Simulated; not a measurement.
# PtMo, PBE: a self-consistent calculation at fixed positions

Program: an electronic-structure code (development build), plane waves with its own PAW datasets. The cell is a known structure type with other elements put in, then strained and with its atoms displaced. It was generated, and needn't be a real material.

## Input

Lengths are in Å, energies in eV and positions fractional. Keys for the starting density, mixing and convergence are left out.

```yaml
crystal:
  lattice:
    - [3.169231, 0.028456, -0.031219]
    - [0.028456, 3.330494, -0.0582]
    - [-0.031219, -0.0582, 3.285313]
  atoms:
    - { symbol: Pt, position: [0.05333, 0.09178, 0.017922] }
    - { symbol: Mo, position: [0.454776, 0.52248, 0.482726] }
kpoints:
  mp_grid: { grid: [6, 5, 6], shift: [0.0, 0.0, 0.0] }
magnetization:
  spin_polarized: false
scf:
  occupations: { method: fermi_dirac }
  lower_state_search: "off"
hamiltonian:
  pseudopotentials: { kind: paw }
  xc: pbe
basis:
  ecutwfc: 420
```

## Result

- Free energy: -17478.4610 eV per cell, -8739.2305 eV per atom (its zero depends on the PAW datasets)
- Energy extrapolated to zero smearing: -17478.4208 eV per cell
- Valence electrons: 32
- k-points at the start of the run: 92
- Spin: not polarised

Electrons near each atom are the smooth valence density's integral over a sphere (radii in Å: Pt 1.40, Mo 1.40). The spheres may overlap, only waves up to 11 Å⁻¹ are summed, and the values aren't ionic charges.

| Atom | Electrons |
|---|---|
| Pt 1 | 17.12 |
| Mo 2 | 12.56 |

Long-wave Fourier components of the smooth valence density, as its integral over the cell times exp(-iG·r), in electrons:

| h k l | d, Å | Re | Im |
|---|---|---|---|
| 0 1 0 | 3.329 | 1.52 | -5.31 |
| 0 0 1 | 3.283 | 3.32 | -2.25 |
| 1 0 0 | 3.168 | 3.00 | -6.08 |
| 0 1 -1 | 2.379 | 13.0 | -5.13 |
| 1 1 0 | 2.315 | 10.3 | -5.53 |
| 1 0 -1 | 2.302 | 13.1 | -0.80 |
| 0 1 1 | 2.298 | 11.5 | -5.21 |
| 1 -1 0 | 2.276 | 12.4 | 4.06 |
| 1 0 1 | 2.259 | 11.8 | -1.32 |
| 1 1 -1 | 1.927 | 0.06 | -4.38 |
| 1 -1 1 | 1.879 | 2.27 | -1.25 |
| 1 -1 -1 | 1.861 | 1.59 | 0.76 |
| 1 1 1 | 1.859 | -0.82 | -5.63 |
| 0 2 0 | 1.664 | 4.59 | -4.83 |

This state isn't known to be the ground state.
